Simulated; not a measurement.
# Bi, HSE06: a self-consistent calculation at fixed positions

Program: an electronic-structure code (development build), plane waves with its own PAW datasets. The cell is a known structure type with other elements put in, at an estimated volume. It was generated, and needn't be a real material.

## Input

Lengths are in Å, energies in eV and positions fractional. Keys for the starting density, mixing and convergence are left out.

```yaml
crystal:
  lattice:
    - [0.0, 2.594389, 2.594389]
    - [2.594389, 0.0, 2.594389]
    - [2.594389, 2.594389, 0.0]
  atoms:
    - { symbol: Bi, position: [0.0, 0.0, 0.0] }
kpoints:
  mp_grid: { grid: [4, 4, 4], shift: [0, 0, 0] }
magnetization:
  spin_polarized: false
scf:
  occupations: { method: fermi_dirac }
hamiltonian:
  pseudopotentials: { kind: paw }
  xc: hse06
basis:
  ecutwfc: 420
```

## Result

The hybrid ran on the mesh above. Its free energy and density were then corrected to a 6×6×6 mesh, by adding the change that a PBE run showed between the two meshes.

- Free energy: -12400.0276 eV per cell, -12400.0276 eV per atom (its zero depends on the PAW datasets)
- Valence electrons: 15
- k-points at the start of the run: 8
- Spin: not polarised

Electrons near each atom are the smooth valence density's integral over a sphere (radii in Å: Bi 1.40). The spheres may overlap, only waves up to 11 Å⁻¹ are summed, and the values aren't ionic charges.

| Atom | Electrons |
|---|---|
| Bi 1 | 12.63 |

Long-wave Fourier components of the smooth valence density, as its integral over the cell times exp(-iG·r), in electrons:

| h k l | d, Å | Re | Im |
|---|---|---|---|
| 0 0 1 | 2.996 | 7.80 | 0.00 |
| 0 1 0 | 2.996 | 7.80 | 0.00 |
| 1 0 0 | 2.996 | 7.80 | 0.00 |
| 1 1 1 | 2.996 | 7.80 | 0.00 |
| 0 1 1 | 2.594 | 6.59 | 0.00 |
| 1 0 1 | 2.594 | 6.59 | 0.00 |
| 1 1 0 | 2.594 | 6.59 | 0.00 |
| 0 1 -1 | 1.835 | 3.74 | 0.00 |
| 1 0 -1 | 1.835 | 3.74 | 0.00 |
| 1 1 2 | 1.835 | 3.74 | 0.00 |
| 1 2 1 | 1.835 | 3.74 | 0.00 |
| 1 -1 0 | 1.835 | 3.74 | 0.00 |
| 2 1 1 | 1.835 | 3.74 | 0.00 |
| 0 1 2 | 1.565 | 2.52 | 0.00 |

This state isn't known to be the ground state.
